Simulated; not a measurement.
# Al4Th2, PBE: a self-consistent calculation at fixed positions

Program: an electronic-structure code (development build), plane waves with its own PAW datasets. The cell is strained, with displaced atoms. It was generated, and needn't be a real material.

## Input

Lengths are in Å, energies in eV and positions fractional. Keys for the starting density, mixing and convergence are left out.

```yaml
crystal:
  lattice:
    - [4.35761, 0.014726, -0.014054]
    - [-2.179382, 3.722798, 4.112012]
    - [2.152722, -3.781878, 4.151902]
  atoms:
    - { symbol: Al, position: [0.326945, 0.086627, 0.428919] }
    - { symbol: Al, position: [0.313227, 0.576702, 0.922419] }
    - { symbol: Al, position: [0.664097, 0.398241, 0.065096] }
    - { symbol: Al, position: [0.659412, 0.954823, 0.583862] }
    - { symbol: Th, position: [0.955651, 0.009633, 0.013414] }
    - { symbol: Th, position: [0.994401, 0.48478, 0.501478] }
kpoints:
  mp_grid: { grid: [5, 3, 3], shift: [0.5, 0.0, 0.5] }
magnetization:
  spin_polarized: false
scf:
  occupations: { method: fermi_dirac }
  lower_state_search: "off"
hamiltonian:
  pseudopotentials: { kind: paw }
  xc: pbe
basis:
  ecutwfc: 420
```

## Result

- Free energy: -28619.3934 eV per cell, -4769.8989 eV per atom (its zero depends on the PAW datasets)
- Energy extrapolated to zero smearing: -28619.3604 eV per cell
- Valence electrons: 36
- k-points at the start of the run: 23
- Spin: not polarised

Electrons near each atom are the smooth valence density's integral over a sphere (radii in Å: Al 1.40, Th 1.40). The spheres may overlap, only waves up to 11 Å⁻¹ are summed, and the values aren't ionic charges.

| Atom | Electrons |
|---|---|
| Al 1 | 2.39 |
| Al 2 | 2.27 |
| Al 3 | 2.35 |
| Al 4 | 2.36 |
| Th 5 | 8.53 |
| Th 6 | 8.52 |

Long-wave Fourier components of the smooth valence density, as the integral over the cell of the density times exp(-iG·r), in electrons:

| h k l | d, Å | Re | Im |
|---|---|---|---|
| 0 0 1 | 5.601 | 0.03 | -0.36 |
| 0 1 0 | 5.522 | 0.28 | -2.07 |
| 0 1 1 | 4.132 | 7.44 | -0.23 |
| 1 -1 0 | 3.865 | -0.83 | 2.27 |
| 1 0 1 | 3.844 | -0.04 | 0.96 |
| 1 0 0 | 3.781 | 8.86 | 1.65 |
| 0 1 -1 | 3.759 | 8.50 | 0.81 |
| 1 -1 1 | 3.759 | 9.00 | 0.88 |
| 1 -1 -1 | 2.807 | 6.78 | 1.21 |
| 0 0 2 | 2.801 | 7.23 | -0.59 |
| 1 0 2 | 2.783 | 6.82 | 0.43 |
| 1 -2 0 | 2.778 | 6.50 | 0.73 |
| 1 1 1 | 2.772 | 6.81 | 0.81 |
| 0 2 0 | 2.761 | 6.75 | 0.12 |

This state isn't known to be the ground state.
